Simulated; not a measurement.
# CrB4, a composed functional: a self-consistent calculation at fixed positions

Program: an electronic-structure code (development build), plane waves with its own PAW datasets. The cell is strained, with displaced atoms. It was generated, and needn't be a real material.

## Input

Lengths are in Å, energies in eV and positions fractional. Keys for the starting density, mixing and convergence are left out.

```yaml
crystal:
  lattice:
    - [-0.025595, -0.011388, 2.903121]
    - [2.403406, -2.776411, 1.441277]
    - [2.438166, 2.784344, -1.483597]
  atoms:
    - { symbol: Cr, position: [0.00464, 0.003681, 0.011445] }
    - { symbol: B, position: [0.352109, 0.841111, 0.539722] }
    - { symbol: B, position: [0.648222, 0.148369, 0.46009] }
    - { symbol: B, position: [0.646961, 0.548383, 0.840264] }
    - { symbol: B, position: [0.338007, 0.462324, 0.145158] }
kpoints:
  mp_grid: { grid: [4, 3, 3], shift: [0, 0, 0] }
magnetization:
  spin_polarized: false
scf:
  occupations: { method: fermi_dirac, width: 0.1221 }
hamiltonian:
  pseudopotentials: { kind: paw }
  xc:
    exchange: pbe
    correlation: pbe
    exx: { coeff: 0.215, omega: 0.304 }
basis:
  ecutwfc: 420
```

## Result

The hybrid ran on the mesh above. Its free energy and density were then corrected to a 7×5×5 mesh, by adding the change that a PBE run showed between the two meshes.

- Free energy: -4001.3277 eV per cell, -800.2655 eV per atom (its zero depends on the PAW datasets)
- Valence electrons: 26
- k-points at the start of the run: 19
- Spin: not polarised

Electrons near each atom are the smooth valence density's integral over a sphere (radii in Å: Cr 1.40, B 1.15). The spheres may overlap, only waves up to 11 Å⁻¹ are summed, and the values aren't ionic charges.

| Atom | Electrons |
|---|---|
| Cr 1 | 14.49 |
| B 2 | 3.33 |
| B 3 | 3.25 |
| B 4 | 3.32 |
| B 5 | 3.26 |

Long-wave Fourier components of the smooth valence density, as its integral over the cell times exp(-iG·r), in electrons:

| h k l | d, Å | Re | Im |
|---|---|---|---|
| 0 0 1 | 3.654 | 9.14 | -0.67 |
| 0 1 0 | 3.642 | 9.15 | -0.05 |
| 0 1 -1 | 2.775 | 7.20 | 0.49 |
| 1 1 -1 | 2.580 | 6.06 | 0.18 |
| 1 0 0 | 2.564 | 5.98 | -0.31 |
| 1 0 -1 | 2.509 | 9.71 | 0.38 |
| 1 1 0 | 2.470 | 9.34 | -0.42 |
| 0 1 1 | 2.421 | 5.06 | -0.84 |
| 1 1 -2 | 1.869 | 5.76 | 0.64 |
| 1 -1 0 | 1.853 | 5.75 | 0.04 |
| 1 2 -1 | 1.850 | 5.76 | -0.12 |
| 1 0 1 | 1.841 | 5.69 | -0.67 |
| 0 0 2 | 1.827 | 6.00 | -0.86 |
| 0 2 0 | 1.821 | 6.00 | -0.35 |

This state isn't known to be the ground state.
